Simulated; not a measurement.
# Si2SPr2, r2SCANh: a self-consistent calculation at fixed positions

Program: an electronic-structure code (development build), plane waves with its own PAW datasets. The cell is a known structure type with other elements put in, at an estimated volume. It was generated, and needn't be a real material.

## Input

Lengths are in Å, energies in eV and positions fractional. Keys for the starting density, mixing and convergence are left out.

```yaml
crystal:
  lattice:
    - [4.10211088, 0.0, 0.0]
    - [-2.05105544, 3.55253734, 0.0]
    - [0.0, 0.0, 7.19429921]
  atoms:
    - { symbol: Si, position: [0.3333, 0.6667, 0.62], spin: 0.0 }
    - { symbol: Si, position: [0.6667, 0.3333, 0.38], spin: 0.0 }
    - { symbol: S, position: [0.0, 0.0, 0.0], spin: 0.0 }
    - { symbol: Pr, position: [0.3333, 0.6667, 0.29], spin: 2.0 }
    - { symbol: Pr, position: [0.6667, 0.3333, 0.71], spin: 2.0 }
kpoints:
  mp_grid: { grid: [3, 3, 2], shift: [0, 0, 0] }
magnetization:
  spin_polarized: true
scf:
  occupations: { method: fermi_dirac }
hamiltonian:
  pseudopotentials: { kind: paw }
  xc: r2scanh
basis:
  ecutwfc: 500
```

## Result

The hybrid ran on the mesh above. Its free energy and density were then corrected to a 5×5×3 mesh, by adding the change that an r2SCAN run showed between the two meshes.

- Free energy: -16077.3598 eV per cell, -3215.4720 eV per atom (its zero depends on the PAW datasets)
- Valence electrons: 40
- k-points at the start of the run: 8
- Spin: collinear
- Total spin moment of the cell: about 3.7 μB

Electrons near each atom are the smooth valence density's integral over a sphere (radii in Å: Si 1.40, S 1.32, Pr 1.40). The spheres may overlap, only waves up to 11 Å⁻¹ are summed, and the values aren't ionic charges. The spin moments are the program's own, from other spheres that don't overlap.

| Atom | Electrons | Spin moment, μB |
|---|---|---|
| Si 1 | 4.10 | 0.01 |
| Si 2 | 4.10 | 0.01 |
| S 3 | 5.24 | -0.03 |
| Pr 4 | 10.96 | 1.74 |
| Pr 5 | 10.96 | 1.74 |

Long-wave Fourier components of the smooth valence density, as its integral over the cell times exp(-iG·r), in electrons:

| h k l | d, Å | Re | Im |
|---|---|---|---|
| 0 0 1 | 7.194 | -4.99 | 0.00 |
| 0 0 2 | 3.597 | -8.31 | 0.00 |
| 1 0 0 | 3.553 | -5.22 | 0.00 |
| 0 1 0 | 3.553 | -5.22 | 0.00 |
| 1 -1 0 | 3.553 | -5.23 | 0.00 |
| 1 0 1 | 3.185 | -3.14 | 0.00 |
| 1 0 -1 | 3.185 | 14.1 | 0.00 |
| 0 1 1 | 3.185 | 14.1 | 0.00 |
| 0 1 -1 | 3.185 | -3.14 | 0.00 |
| 1 -1 1 | 3.185 | 14.1 | 0.00 |
| 1 -1 -1 | 3.185 | -3.13 | 0.00 |
| 0 1 2 | 2.528 | 2.85 | 0.00 |
| 0 1 -2 | 2.528 | 8.02 | 0.00 |
| 1 0 2 | 2.528 | 8.02 | 0.00 |

This state isn't known to be the ground state. A hybrid can settle in a wrong state on a partly filled d or f shell, so these values are doubtful.
